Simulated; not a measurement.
# Ba2F2Zn2P2, r2SCAN: a self-consistent calculation at fixed positions

Program: an electronic-structure code (development build), plane waves with its own PAW datasets. The cell is a known structure type with other elements put in, at an estimated volume, with no exact symmetry. It was generated, and needn't be a real material.

## Input

Lengths are in Å, energies in eV and positions fractional. Keys for the starting density, mixing and convergence are left out.

```yaml
crystal:
  lattice:
    - [4.16543292, -0.04341138, 0.04393721]
    - [-0.04341138, 4.18161348, -0.030485]
    - [0.09680551, -0.0671668, 9.30001034]
  atoms:
    - { symbol: Ba, position: [0.690754, 0.767894, 0.358871] }
    - { symbol: Ba, position: [0.225451, 0.27473, 0.62689] }
    - { symbol: F, position: [0.202359, 0.716458, 0.500724] }
    - { symbol: F, position: [0.728764, 0.287715, 0.507958] }
    - { symbol: Zn, position: [0.22117, 0.7521, 0.996611] }
    - { symbol: Zn, position: [0.725864, 0.249859, 0.983132] }
    - { symbol: P, position: [0.177668, 0.220984, 0.140837] }
    - { symbol: P, position: [0.742102, 0.768954, 0.82897] }
kpoints:
  mp_grid: { grid: [4, 4, 2], shift: [0.0, 0.0, 0.5] }
magnetization:
  spin_polarized: false
scf:
  occupations: { method: fermi_dirac }
  lower_state_search: "off"
hamiltonian:
  pseudopotentials: { kind: paw }
  xc: r2scan
basis:
  ecutwfc: 500
```

## Result

- Free energy: -21727.3379 eV per cell, -2715.9172 eV per atom (its zero depends on the PAW datasets)
- Energy extrapolated to zero smearing: -21727.3376 eV per cell
- Valence electrons: 68
- k-points at the start of the run: 16
- Spin: not polarised

Electrons near each atom are the smooth valence density's integral over a sphere (radii in Å: Ba 1.40, F 0.96, Zn 1.40, P 1.39). The spheres may overlap, only waves up to 11 Å⁻¹ are summed, and the values aren't ionic charges.

| Atom | Electrons |
|---|---|
| Ba 1 | 7.41 |
| Ba 2 | 7.53 |
| F 3 | 6.83 |
| F 4 | 6.82 |
| Zn 5 | 11.25 |
| Zn 6 | 11.26 |
| P 7 | 4.55 |
| P 8 | 4.52 |

Long-wave Fourier components of the smooth valence density, as its integral over the cell times exp(-iG·r), in electrons:

| h k l | d, Å | Re | Im |
|---|---|---|---|
| 0 0 1 | 9.298 | 2.70 | 1.84 |
| 0 0 2 | 4.649 | 28.7 | 1.17 |
| 0 1 0 | 4.181 | -1.93 | 0.04 |
| 1 0 0 | 4.164 | 1.39 | 0.24 |
| 0 1 -1 | 3.833 | -0.21 | 1.09 |
| 1 0 1 | 3.830 | 2.17 | 0.75 |
| 0 1 1 | 3.793 | 7.22 | -1.22 |
| 1 0 -1 | 3.771 | -0.94 | -0.63 |
| 1 0 2 | 3.134 | -10.1 | -4.27 |
| 0 1 -2 | 3.131 | 7.28 | -2.05 |
| 0 0 3 | 3.099 | 7.81 | 3.90 |
| 0 1 2 | 3.087 | -12.3 | -0.11 |
| 1 0 -2 | 3.070 | 12.3 | 1.64 |
| 1 -1 0 | 2.981 | -17.4 | -1.96 |

This state isn't known to be the ground state.
